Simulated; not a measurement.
# Ge2Fe2Se6, PBE: a self-consistent calculation at fixed positions

Program: an electronic-structure code (development build), plane waves with its own PAW datasets. The cell is disordered. It was generated, and needn't be a real material.

## Input

Lengths are in Å, energies in eV and positions fractional. Keys for the starting density, mixing and convergence are left out.

```yaml
crystal:
  lattice:
    - [5.401203, -1.368298, 0.385955]
    - [2.304452, 7.342801, 1.305724]
    - [1.200347, -1.686575, 5.290972]
  atoms:
    - { symbol: Ge, position: [0.900814, 0.69341, 0.472062] }
    - { symbol: Ge, position: [0.885016, 0.177026, 0.708188] }
    - { symbol: Fe, position: [0.301249, 0.445612, 0.499294] }
    - { symbol: Fe, position: [0.848897, 0.44898, 0.095385] }
    - { symbol: Se, position: [0.51713, 0.877497, 0.879447] }
    - { symbol: Se, position: [0.108702, 0.111292, 0.181636] }
    - { symbol: Se, position: [0.405324, 0.378049, 0.956602] }
    - { symbol: Se, position: [0.281652, 0.901724, 0.509679] }
    - { symbol: Se, position: [0.597826, 0.132202, 0.216475] }
    - { symbol: Se, position: [0.975037, 0.801093, 0.984024] }
kpoints:
  mp_grid: { grid: [4, 3, 4], shift: [0.0, 0.5, 0.5] }
magnetization:
  spin_polarized: false
scf:
  occupations: { method: fermi_dirac }
  lower_state_search: "off"
hamiltonian:
  pseudopotentials: { kind: paw }
  xc: pbe
basis:
  ecutwfc: 420
```

## Result

- Free energy: -50356.9278 eV per cell, -5035.6928 eV per atom (its zero depends on the PAW datasets)
- Energy extrapolated to zero smearing: -50356.6383 eV per cell
- Valence electrons: 156
- k-points at the start of the run: 24
- Spin: not polarised

Electrons near each atom are the smooth valence density's integral over a sphere (radii in Å: Ge 1.40, Fe 1.40, Se 1.40). The spheres may overlap, only waves up to 11 Å⁻¹ are summed, and the values aren't ionic charges.

| Atom | Electrons |
|---|---|
| Ge 1 | 12.50 |
| Ge 2 | 12.47 |
| Fe 3 | 14.92 |
| Fe 4 | 14.97 |
| Se 5 | 14.76 |
| Se 6 | 14.80 |
| Se 7 | 14.76 |
| Se 8 | 14.77 |
| Se 9 | 14.83 |
| Se 10 | 14.76 |

Long-wave Fourier components of the smooth valence density, as its integral over the cell times exp(-iG·r), in electrons:

| h k l | d, Å | Re | Im |
|---|---|---|---|
| 0 1 0 | 7.757 | 11.0 | -7.03 |
| 0 0 1 | 5.319 | 14.6 | -9.10 |
| 1 0 0 | 5.227 | 7.63 | -5.32 |
| 1 0 1 | 4.613 | -1.70 | 13.1 |
| 0 1 -1 | 4.582 | 15.3 | -9.91 |
| 1 1 0 | 4.535 | -2.53 | 8.56 |
| 0 1 1 | 4.215 | -11.1 | -9.38 |
| 1 -1 0 | 4.159 | -1.23 | -12.4 |
| 1 1 1 | 3.973 | -3.07 | 6.67 |
| 1 -1 1 | 3.957 | -18.2 | -5.79 |
| 0 2 0 | 3.879 | 1.43 | 19.5 |
| 0 2 -1 | 3.276 | 19.0 | 26.1 |
| 1 2 0 | 3.264 | 8.33 | -41.5 |
| 1 0 -1 | 3.212 | -3.94 | 24.0 |

This state isn't known to be the ground state.
